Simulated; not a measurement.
# Ba2B2O6Mg, a composed functional: a self-consistent calculation at fixed positions

Program: an electronic-structure code (development build), plane waves with its own PAW datasets. The cell matches entry 1510685 of the Crystallography Open Database, at 1.044 times its volume per atom.

## Input

Lengths are in Å, energies in eV and positions fractional. Keys for the starting density, mixing and convergence are left out.

```yaml
crystal:
  lattice:
    - [2.71007972, 1.56466399, 5.58619303]
    - [-2.71007972, 1.56466399, 5.58619303]
    - [0.0, -3.12932799, 5.58619303]
  atoms:
    - { symbol: Ba, position: [0.22414, 0.22414, 0.22414] }
    - { symbol: Ba, position: [0.77586, 0.77586, 0.77586] }
    - { symbol: B, position: [0.4099, 0.4099, 0.4099] }
    - { symbol: B, position: [0.5901, 0.5901, 0.5901] }
    - { symbol: O, position: [0.2606, 0.7083, 0.2606] }
    - { symbol: O, position: [0.2606, 0.2606, 0.7083] }
    - { symbol: O, position: [0.7083, 0.2606, 0.2606] }
    - { symbol: O, position: [0.7394, 0.2917, 0.7394] }
    - { symbol: O, position: [0.2917, 0.7394, 0.7394] }
    - { symbol: O, position: [0.7394, 0.7394, 0.2917] }
    - { symbol: Mg, position: [0.0, 0.0, 0.0] }
kpoints:
  mp_grid: { grid: [4, 4, 4], shift: [0.5, 0.5, 0.5] }
magnetization:
  spin_polarized: false
scf:
  occupations: { method: fermi_dirac }
hamiltonian:
  pseudopotentials: { kind: paw }
  xc: { exchange: rpw86, correlation: pbe }
basis:
  ecutwfc: 420
```

## Result

- Free energy: -17716.7991 eV per cell, -1610.6181 eV per atom (its zero depends on the PAW datasets)
- Energy extrapolated to zero smearing: -17716.7991 eV per cell
- Valence electrons: 72
- k-points at the start of the run: 10
- Spin: not polarised

Electrons near each atom are the smooth valence density's integral over a sphere (radii in Å: Ba 1.40, B 1.15, O 0.95, Mg 1.40). The spheres may overlap, only waves up to 11 Å⁻¹ are summed, and the values aren't ionic charges.

| Atom | Electrons |
|---|---|
| Ba 1 | 7.39 |
| Ba 2 | 7.39 |
| B 3 | 5.08 |
| B 4 | 5.08 |
| O 5 | 5.86 |
| O 6 | 5.86 |
| O 7 | 5.86 |
| O 8 | 5.86 |
| O 9 | 5.86 |
| O 10 | 5.86 |
| Mg 11 | 9.29 |

Long-wave Fourier components of the smooth valence density, as the integral over the cell of the density times exp(-iG·r), in electrons:

| h k l | d, Å | Re | Im |
|---|---|---|---|
| 1 1 1 | 5.586 | 7.06 | 0.00 |
| 0 0 1 | 4.520 | 2.71 | 0.00 |
| 0 1 0 | 4.520 | 2.71 | 0.00 |
| 1 0 0 | 4.520 | 2.71 | 0.00 |
| 1 0 1 | 4.095 | 9.50 | 0.00 |
| 1 1 0 | 4.095 | 9.50 | 0.00 |
| 0 1 1 | 4.095 | 9.50 | 0.00 |
| 1 1 2 | 3.126 | 1.49 | 0.00 |
| 1 2 1 | 3.126 | 1.49 | 0.00 |
| 2 1 1 | 3.126 | 1.49 | 0.00 |
| 2 2 2 | 2.793 | -23.9 | 0.00 |
| 1 2 2 | 2.728 | 18.4 | 0.00 |
| 2 1 2 | 2.728 | 18.4 | 0.00 |
| 2 2 1 | 2.728 | 18.4 | 0.00 |

This state isn't known to be the ground state.
